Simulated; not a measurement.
# Ru4Th2, a composed functional: a self-consistent calculation at fixed positions

Program: an electronic-structure code (development build), plane waves with its own PAW datasets. The cell is a known structure type with other elements put in, at an estimated volume. It was generated, and needn't be a real material.

## Input

Lengths are in Å, energies in eV and positions fractional. Keys for the starting density, mixing and convergence are left out.

```yaml
crystal:
  lattice:
    - [0.0, 3.83345, 3.83345]
    - [3.83345, 0.0, 3.83345]
    - [3.83345, 3.83345, 0.0]
  atoms:
    - { symbol: Ru, position: [0.625, 0.625, 0.625] }
    - { symbol: Ru, position: [0.125, 0.625, 0.625] }
    - { symbol: Ru, position: [0.625, 0.625, 0.125] }
    - { symbol: Ru, position: [0.625, 0.125, 0.625] }
    - { symbol: Th, position: [0.0, 0.0, 0.0] }
    - { symbol: Th, position: [0.25, 0.25, 0.25] }
kpoints:
  mp_grid: { grid: [4, 4, 4], shift: [0.0, 0.0, 0.0] }
magnetization:
  spin_polarized: false
scf:
  occupations: { method: fermi_dirac, width: 0.1412 }
  lower_state_search: "off"
hamiltonian:
  pseudopotentials: { kind: paw }
  xc:
    exchange: { pbe: { weight: 1.0, kappa: 0.818, mu: 0.266 } }
    correlation: { pbe: { weight: 1.0, beta: 0.0465 } }
basis:
  ecutwfc: 420
```

## Result

- Free energy: -50363.4325 eV per cell, -8393.9054 eV per atom (its zero depends on the PAW datasets)
- Energy extrapolated to zero smearing: -50363.2008 eV per cell
- Valence electrons: 88
- k-points at the start of the run: 8
- Spin: not polarised

Electrons near each atom are the smooth valence density's integral over a sphere (radii in Å: Ru 1.40, Th 1.40). The spheres may overlap, only waves up to 11 Å⁻¹ are summed, and the values aren't ionic charges.

| Atom | Electrons |
|---|---|
| Ru 1 | 15.28 |
| Ru 2 | 15.28 |
| Ru 3 | 15.28 |
| Ru 4 | 15.28 |
| Th 5 | 8.73 |
| Th 6 | 8.73 |

Long-wave Fourier components of the smooth valence density, as its integral over the cell times exp(-iG·r), in electrons:

| h k l | d, Å | Re | Im |
|---|---|---|---|
| 0 0 1 | 4.426 | -10.9 | 10.9 |
| 0 1 0 | 4.426 | -10.9 | 10.9 |
| 1 0 0 | 4.426 | -10.9 | 10.9 |
| 1 1 1 | 4.426 | -10.9 | -10.9 |
| 1 2 1 | 2.711 | 5.95 | 0.00 |
| 2 1 1 | 2.711 | 5.95 | 0.00 |
| 0 1 -1 | 2.711 | 5.95 | 0.00 |
| 1 0 -1 | 2.711 | 5.95 | 0.00 |
| 1 1 2 | 2.711 | 5.95 | 0.00 |
| 1 -1 0 | 2.711 | 5.95 | 0.00 |
| 0 1 2 | 2.312 | 12.1 | 12.1 |
| 0 2 1 | 2.312 | 12.1 | 12.1 |
| 1 0 2 | 2.312 | 12.1 | 12.1 |
| 1 1 -1 | 2.312 | 12.1 | -12.1 |

This state isn't known to be the ground state.
